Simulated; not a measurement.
# GaP, PBE: a self-consistent calculation at fixed positions

Program: an electronic-structure code (development build), plane waves with its own PAW datasets. The cell is a known structure type with other elements put in, at an estimated volume. It was generated, and needn't be a real material.

## Input

Lengths are in Å, energies in eV and positions fractional. Keys for the starting density, mixing and convergence are left out.

```yaml
crystal:
  lattice:
    - [0.0, 2.461084, 2.461084]
    - [2.461084, 0.0, 2.461084]
    - [2.461084, 2.461084, 0.0]
  atoms:
    - { symbol: Ga, position: [0.0, 0.0, 0.0] }
    - { symbol: P, position: [0.5, 0.5, 0.5] }
kpoints:
  mp_grid: { grid: [6, 6, 6], shift: [0.0, 0.0, 0.0] }
magnetization:
  spin_polarized: false
scf:
  occupations: { method: fermi_dirac, width: 0.0574 }
  lower_state_search: "off"
hamiltonian:
  pseudopotentials: { kind: paw }
  xc: pbe
basis:
  ecutwfc: 420
```

## Result

- Free energy: -4538.5584 eV per cell, -2269.2792 eV per atom (its zero depends on the PAW datasets)
- Energy extrapolated to zero smearing: -4538.5517 eV per cell
- Valence electrons: 18
- k-points at the start of the run: 16
- Spin: not polarised

Electrons near each atom are the smooth valence density's integral over a sphere (radii in Å: Ga 1.40, P 1.39). The spheres may overlap, only waves up to 11 Å⁻¹ are summed, and the values aren't ionic charges.

| Atom | Electrons |
|---|---|
| Ga 1 | 12.28 |
| P 2 | 4.87 |

Long-wave Fourier components of the smooth valence density, as its integral over the cell times exp(-iG·r), in electrons:

| h k l | d, Å | Re | Im |
|---|---|---|---|
| 0 0 1 | 2.842 | 7.20 | 0.00 |
| 0 1 0 | 2.842 | 7.20 | 0.00 |
| 1 0 0 | 2.842 | 7.20 | 0.00 |
| 1 1 1 | 2.842 | 7.20 | 0.00 |
| 0 1 1 | 2.461 | 9.07 | 0.00 |
| 1 0 1 | 2.461 | 9.07 | 0.00 |
| 1 1 0 | 2.461 | 9.07 | 0.00 |
| 0 1 -1 | 1.740 | 6.15 | 0.00 |
| 1 0 -1 | 1.740 | 6.15 | 0.00 |
| 1 1 2 | 1.740 | 6.15 | 0.00 |
| 1 -1 0 | 1.740 | 6.15 | 0.00 |
| 1 2 1 | 1.740 | 6.15 | 0.00 |
| 2 1 1 | 1.740 | 6.15 | 0.00 |
| 0 1 2 | 1.484 | 5.52 | 0.00 |

This state isn't known to be the ground state.
